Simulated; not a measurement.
# C2CuRb, HSE06: a self-consistent calculation at fixed positions

Program: an electronic-structure code (development build), plane waves with its own PAW datasets. The cell matches entry 1536174 of the Crystallography Open Database, at 0.981 times its volume per atom.

## Input

Lengths are in Å, energies in eV and positions fractional. Keys for the starting density, mixing and convergence are left out.

```yaml
crystal:
  lattice:
    - [4.43327393, 0.0, 0.0]
    - [0.0, 4.43327393, 0.0]
    - [0.0, 0.0, 4.88721446]
  atoms:
    - { symbol: C, position: [0.0, 0.0, 0.378], spin: 0.0 }
    - { symbol: C, position: [0.0, 0.0, 0.622], spin: 0.0 }
    - { symbol: Cu, position: [0.0, 0.0, 0.0], spin: 1.0 }
    - { symbol: Rb, position: [0.5, 0.5, 0.5], spin: 0.0 }
kpoints:
  mp_grid: { grid: [2, 2, 2], shift: [0, 0, 0] }
magnetization:
  spin_polarized: true
scf:
  occupations: { method: cold, width: 0.0282 }
hamiltonian:
  pseudopotentials: { kind: paw }
  xc: hse06
basis:
  ecutwfc: 420
```

## Result

The hybrid ran on the mesh above. Its free energy and density were then corrected to a 4×4×4 mesh, by adding the change that a PBE run showed between the two meshes.

- Free energy: -10394.7141 eV per cell, -2598.6785 eV per atom (its zero depends on the PAW datasets)
- Valence electrons: 36
- k-points at the start of the run: 6
- Spin: collinear, with every site's spin moment under 0.01 μB

Electrons near each atom are the smooth valence density's integral over a sphere (radii in Å: C 1.06, Cu 1.40, Rb 1.40). The spheres may overlap, only waves up to 11 Å⁻¹ are summed, and the values aren't ionic charges.

| Atom | Electrons |
|---|---|
| C 1 | 4.48 |
| C 2 | 4.48 |
| Cu 3 | 18.99 |
| Rb 4 | 7.42 |

Long-wave Fourier components of the smooth valence density, as its integral over the cell times exp(-iG·r), in electrons:

| h k l | d, Å | Re | Im |
|---|---|---|---|
| 0 0 1 | 4.887 | 5.65 | 0.00 |
| 0 1 0 | 4.433 | 17.1 | 0.00 |
| 1 0 0 | 4.433 | 17.1 | 0.00 |
| 0 1 1 | 3.284 | 16.1 | 0.00 |
| 0 1 -1 | 3.284 | 16.1 | 0.00 |
| 1 0 1 | 3.284 | 16.1 | 0.00 |
| 1 0 -1 | 3.284 | 16.1 | 0.00 |
| 1 1 0 | 3.135 | 24.3 | 0.00 |
| 1 -1 0 | 3.135 | 24.3 | 0.00 |
| 1 1 1 | 2.639 | 7.33 | 0.00 |
| 1 1 -1 | 2.639 | 7.33 | 0.00 |
| 1 -1 1 | 2.639 | 7.33 | 0.00 |
| 1 -1 -1 | 2.639 | 7.33 | 0.00 |
| 0 0 2 | 2.444 | 16.3 | 0.00 |

This state isn't known to be the ground state.
